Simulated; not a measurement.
# FeAlF5, PBE: a self-consistent calculation at fixed positions

Program: an electronic-structure code (development build), plane waves with its own PAW datasets. The cell is disordered. It was generated, and needn't be a real material.

## Input

Lengths are in Å, energies in eV and positions fractional. Keys for the starting density, mixing and convergence are left out.

```yaml
crystal:
  lattice:
    - [4.416173, -0.694193, -0.209441]
    - [-0.160056, 4.660303, 0.80263]
    - [1.000278, -0.402319, 4.123559]
  atoms:
    - { symbol: Fe, position: [0.067989, 0.179528, 0.072726] }
    - { symbol: Al, position: [0.536543, 0.368247, 0.468163] }
    - { symbol: F, position: [0.601421, 0.791848, 0.103088] }
    - { symbol: F, position: [0.124652, 0.936279, 0.578394] }
    - { symbol: F, position: [0.345323, 0.716589, 0.800416] }
    - { symbol: F, position: [0.865694, 0.583334, 0.814269] }
    - { symbol: F, position: [0.063415, 0.650213, 0.29326] }
kpoints:
  mp_grid: { grid: [4, 4, 4], shift: [0.5, 0.5, 0.0] }
magnetization:
  spin_polarized: false
scf:
  occupations: { method: fermi_dirac }
  lower_state_search: "off"
hamiltonian:
  pseudopotentials: { kind: paw }
  xc: pbe
basis:
  ecutwfc: 420
```

## Result

- Free energy: -9046.2538 eV per cell, -1292.3220 eV per atom (its zero depends on the PAW datasets)
- Energy extrapolated to zero smearing: -9046.0525 eV per cell
- Valence electrons: 54
- k-points at the start of the run: 32
- Spin: not polarised

Electrons near each atom are the smooth valence density's integral over a sphere (radii in Å: Fe 1.40, Al 1.40, F 0.96). The spheres may overlap, only waves up to 11 Å⁻¹ are summed, and the values aren't ionic charges.

| Atom | Electrons |
|---|---|
| Fe 1 | 14.75 |
| Al 2 | 1.40 |
| F 3 | 6.55 |
| F 4 | 6.55 |
| F 5 | 6.54 |
| F 6 | 6.56 |
| F 7 | 6.58 |

Long-wave Fourier components of the smooth valence density, as its integral over the cell times exp(-iG·r), in electrons:

| h k l | d, Å | Re | Im |
|---|---|---|---|
| 0 1 0 | 4.615 | 1.85 | 9.94 |
| 1 0 0 | 4.285 | 16.7 | -8.72 |
| 0 0 1 | 4.152 | 12.9 | -1.25 |
| 1 -1 0 | 3.535 | 3.77 | 2.91 |
| 1 0 1 | 3.371 | 2.35 | -2.16 |
| 0 1 1 | 3.264 | -5.93 | -8.27 |
| 0 1 -1 | 2.935 | 5.51 | -2.15 |
| 1 1 0 | 2.854 | -0.40 | -14.7 |
| 1 -1 1 | 2.832 | 13.6 | 10.6 |
| 1 0 -1 | 2.702 | 1.41 | 6.57 |
| 1 1 1 | 2.624 | -4.83 | -7.13 |
| 1 -1 -1 | 2.570 | 0.06 | 17.2 |
| 0 2 0 | 2.308 | -10.0 | -12.0 |
| 1 -2 0 | 2.239 | 4.80 | 15.2 |

This state isn't known to be the ground state.
